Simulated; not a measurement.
# InSiTe3, HSE06: a self-consistent calculation at fixed positions

Program: an electronic-structure code (development build), plane waves with its own PAW datasets. The cell matches entry 1540884 of the Crystallography Open Database, at 1.013 times its volume per atom.

## Input

Lengths are in Å, energies in eV and positions fractional. Keys for the starting density, mixing and convergence are left out.

```yaml
crystal:
  lattice:
    - [3.535282, 6.123287, 0.0]
    - [-3.535282, 6.123287, 0.0]
    - [0.0, 0.0, 7.129811]
  atoms:
    - { symbol: In, position: [0.3333, 0.3334, 0.4999] }
    - { symbol: Si, position: [0.0, 0.0, 0.3382] }
    - { symbol: Te, position: [0.0, 0.6601, 0.23403] }
    - { symbol: Te, position: [0.3399, 0.0, 0.23403] }
    - { symbol: Te, position: [0.6601, 0.3399, 0.23403] }
kpoints:
  mp_grid: { grid: [2, 2, 2], shift: [0, 0, 0] }
magnetization:
  spin_polarized: false
scf:
  occupations: { method: fermi_dirac }
hamiltonian:
  pseudopotentials: { kind: paw }
  xc: hse06
basis:
  ecutwfc: 420
```

## Result

The hybrid ran on the mesh above. Its free energy and density were then corrected to a 3×3×3 mesh, by adding the change that a PBE run showed between the two meshes.

- Free energy: -27189.4236 eV per cell, -5437.8847 eV per atom (its zero depends on the PAW datasets)
- Valence electrons: 65
- k-points at the start of the run: 8
- Spin: not polarised

Electrons near each atom are the smooth valence density's integral over a sphere (radii in Å: In 1.40, Si 1.40, Te 1.40). The spheres may overlap, only waves up to 11 Å⁻¹ are summed, and the values aren't ionic charges.

| Atom | Electrons |
|---|---|
| In 1 | 11.29 |
| Si 2 | 3.16 |
| Te 3 | 14.05 |
| Te 4 | 14.05 |
| Te 5 | 14.05 |

Long-wave Fourier components of the smooth valence density, as the integral over the cell of the density times exp(-iG·r), in electrons:

| h k l | d, Å | Re | Im |
|---|---|---|---|
| 0 0 1 | 7.130 | -8.80 | -45.5 |
| 1 0 0 | 6.123 | -3.70 | -9.54 |
| 0 1 0 | 6.123 | -3.71 | -9.53 |
| 1 1 0 | 6.123 | -3.70 | 9.54 |
| 0 1 1 | 4.645 | 3.84 | 7.55 |
| 0 1 -1 | 4.645 | 3.84 | 9.63 |
| 1 0 1 | 4.645 | 3.84 | 7.55 |
| 1 0 -1 | 4.645 | 3.83 | 9.64 |
| 1 1 1 | 4.645 | 3.83 | -9.64 |
| 1 1 -1 | 4.645 | 3.84 | -7.55 |
| 0 0 2 | 3.565 | -23.7 | -4.86 |
| 1 -1 0 | 3.535 | -5.92 | -27.7 |
| 2 1 0 | 3.535 | -5.92 | 27.7 |
| 1 2 0 | 3.535 | -5.92 | -27.7 |

This state isn't known to be the ground state.
